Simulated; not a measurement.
# Tb4N4, PBE +U: a self-consistent calculation at fixed positions

Program: an electronic-structure code (development build), plane waves with its own PAW datasets. The cell is strained, with displaced atoms. It was generated, and needn't be a real material.

## Input

Lengths are in Å, energies in eV and positions fractional. Keys for the starting density, mixing and convergence are left out.

```yaml
crystal:
  lattice:
    - [-2.57628, -0.017316, 2.610632]
    - [2.439593, -5.037296, 2.508577]
    - [2.540784, 5.103855, 2.540504]
  atoms:
    - { symbol: Tb, position: [0.964623, 0.996682, 0.999906] }
    - { symbol: Tb, position: [0.07058, 0.51948, 0.542449] }
    - { symbol: Tb, position: [0.451011, 0.035037, 0.503179] }
    - { symbol: Tb, position: [0.529283, 0.501371, 0.001976] }
    - { symbol: "N", position: [0.018243, 0.246495, 0.773141] }
    - { symbol: "N", position: [0.018407, 0.729993, 0.221906] }
    - { symbol: "N", position: [0.483111, 0.288428, 0.234261] }
    - { symbol: "N", position: [0.455803, 0.727665, 0.740161] }
kpoints:
  mp_grid: { grid: [5, 3, 3], shift: [0.5, 0.5, 0.0] }
magnetization:
  spin_polarized: false
scf:
  occupations: { method: fermi_dirac }
hamiltonian:
  pseudopotentials: { kind: paw }
  xc: pbe
  hubbard:
    projectors: all-electron-ortho-atomic
    sites: [{ species: Tb, l: f, u_eff: 3.08 }]
basis:
  ecutwfc: 420
```

## Result

- Free energy: -41294.8333 eV per cell, -5161.8542 eV per atom (its zero depends on the PAW datasets)
- Energy extrapolated to zero smearing: -41294.8033 eV per cell
- Valence electrons: 96
- k-points at the start of the run: 23
- Spin: not polarised

Electrons near each atom are the smooth valence density's integral over a sphere (radii in Å: Tb 1.40, N 1.02). The spheres may overlap, only waves up to 11 Å⁻¹ are summed, and the values aren't ionic charges.

| Atom | Electrons |
|---|---|
| Tb 1 | 16.78 |
| Tb 2 | 17.04 |
| Tb 3 | 16.77 |
| Tb 4 | 16.93 |
| N 5 | 4.77 |
| N 6 | 4.68 |
| N 7 | 4.71 |
| N 8 | 4.85 |

Eigenvalues of the Hubbard occupation matrices (for one spin):

- Tb 1 4f: 0.02 0.05 0.07 0.99 1.00 1.00 1.00
- Tb 2 4f: 0.02 0.03 0.09 0.99 0.99 0.99 1.00
- Tb 3 4f: 0.03 0.05 0.07 0.99 1.00 1.00 1.00
- Tb 4 4f: 0.02 0.04 0.07 0.99 0.99 0.99 1.00

Long-wave Fourier components of the smooth valence density, as its integral over the cell times exp(-iG·r), in electrons:

| h k l | d, Å | Re | Im |
|---|---|---|---|
| 0 0 1 | 5.863 | 2.27 | 4.39 |
| 0 1 0 | 5.760 | -2.61 | -1.02 |
| 0 1 -1 | 5.070 | -0.05 | 3.84 |
| 1 0 0 | 3.667 | -0.61 | -6.85 |
| 0 1 1 | 3.545 | -0.69 | -0.83 |
| 1 1 0 | 3.117 | 2.99 | 6.18 |
| 1 0 1 | 3.117 | 3.99 | 16.1 |
| 1 0 -1 | 3.101 | -0.22 | 10.3 |
| 0 1 -2 | 3.073 | 0.44 | -7.20 |
| 1 -1 0 | 3.071 | 2.16 | -1.64 |
| 0 2 -1 | 3.029 | -2.20 | 5.40 |
| 1 1 -1 | 2.985 | 31.4 | -1.49 |
| 1 -1 1 | 2.958 | 28.7 | -1.61 |
| 0 0 2 | 2.931 | 30.6 | -7.83 |

This state isn't known to be the ground state.
